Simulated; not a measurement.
# EuGeS4Li2, PBE: a self-consistent calculation at fixed positions

Program: an electronic-structure code (development build), plane waves with its own PAW datasets. The cell is disordered. It was generated, and needn't be a real material.

## Input

Lengths are in Å, energies in eV and positions fractional. Keys for the starting density, mixing and convergence are left out.

```yaml
crystal:
  lattice:
    - [5.589667, -0.149927, -0.261819]
    - [0.37546, 6.082392, 0.929384]
    - [0.040424, -0.151654, 5.232053]
  atoms:
    - { symbol: Eu, position: [0.108892, 0.261218, 0.881034] }
    - { symbol: Ge, position: [0.596028, 0.368313, 0.568747] }
    - { symbol: S, position: [0.605304, 0.621296, 0.975768] }
    - { symbol: S, position: [0.184671, 0.763555, 0.838503] }
    - { symbol: S, position: [0.263413, 0.002178, 0.423529] }
    - { symbol: S, position: [0.639135, 0.138236, 0.178308] }
    - { symbol: Li, position: [0.777795, 0.792484, 0.52353] }
    - { symbol: Li, position: [0.186439, 0.587365, 0.336106] }
kpoints:
  mp_grid: { grid: [3, 3, 4], shift: [0.0, 0.0, 0.5] }
magnetization:
  spin_polarized: false
scf:
  occupations: { method: fermi_dirac }
  lower_state_search: "off"
hamiltonian:
  pseudopotentials: { kind: paw }
  xc: pbe
basis:
  ecutwfc: 420
```

## Result

- Free energy: -17075.2678 eV per cell, -2134.4085 eV per atom (its zero depends on the PAW datasets)
- Energy extrapolated to zero smearing: -17074.7948 eV per cell
- Valence electrons: 61
- k-points at the start of the run: 18
- Spin: not polarised

Electrons near each atom are the smooth valence density's integral over a sphere (radii in Å: Eu 1.40, Ge 1.40, S 1.32, Li 1.40). The spheres may overlap, only waves up to 11 Å⁻¹ are summed, and the values aren't ionic charges.

| Atom | Electrons |
|---|---|
| Eu 1 | 14.62 |
| Ge 2 | 12.57 |
| S 3 | 5.04 |
| S 4 | 5.14 |
| S 5 | 5.12 |
| S 6 | 5.12 |
| Li 7 | 2.47 |
| Li 8 | 2.51 |

Long-wave Fourier components of the smooth valence density, as its integral over the cell times exp(-iG·r), in electrons:

| h k l | d, Å | Re | Im |
|---|---|---|---|
| 0 1 0 | 6.115 | -5.93 | -15.3 |
| 1 0 0 | 5.591 | -3.39 | -4.09 |
| 0 0 1 | 5.190 | 0.30 | 10.9 |
| 0 1 1 | 4.223 | 7.60 | -6.97 |
| 1 1 0 | 4.194 | 5.66 | -5.97 |
| 1 -1 0 | 4.061 | 5.20 | -5.04 |
| 1 0 -1 | 3.886 | 7.27 | -11.8 |
| 0 1 -1 | 3.736 | -3.91 | 5.61 |
| 1 0 1 | 3.727 | 14.6 | -2.35 |
| 1 -1 -1 | 3.389 | 3.41 | 9.61 |
| 1 1 1 | 3.351 | -3.61 | -7.03 |
| 1 1 -1 | 3.180 | -16.4 | -8.29 |
| 0 2 0 | 3.057 | -11.5 | 5.52 |
| 1 -1 1 | 3.037 | 1.59 | 22.4 |

This state isn't known to be the ground state.
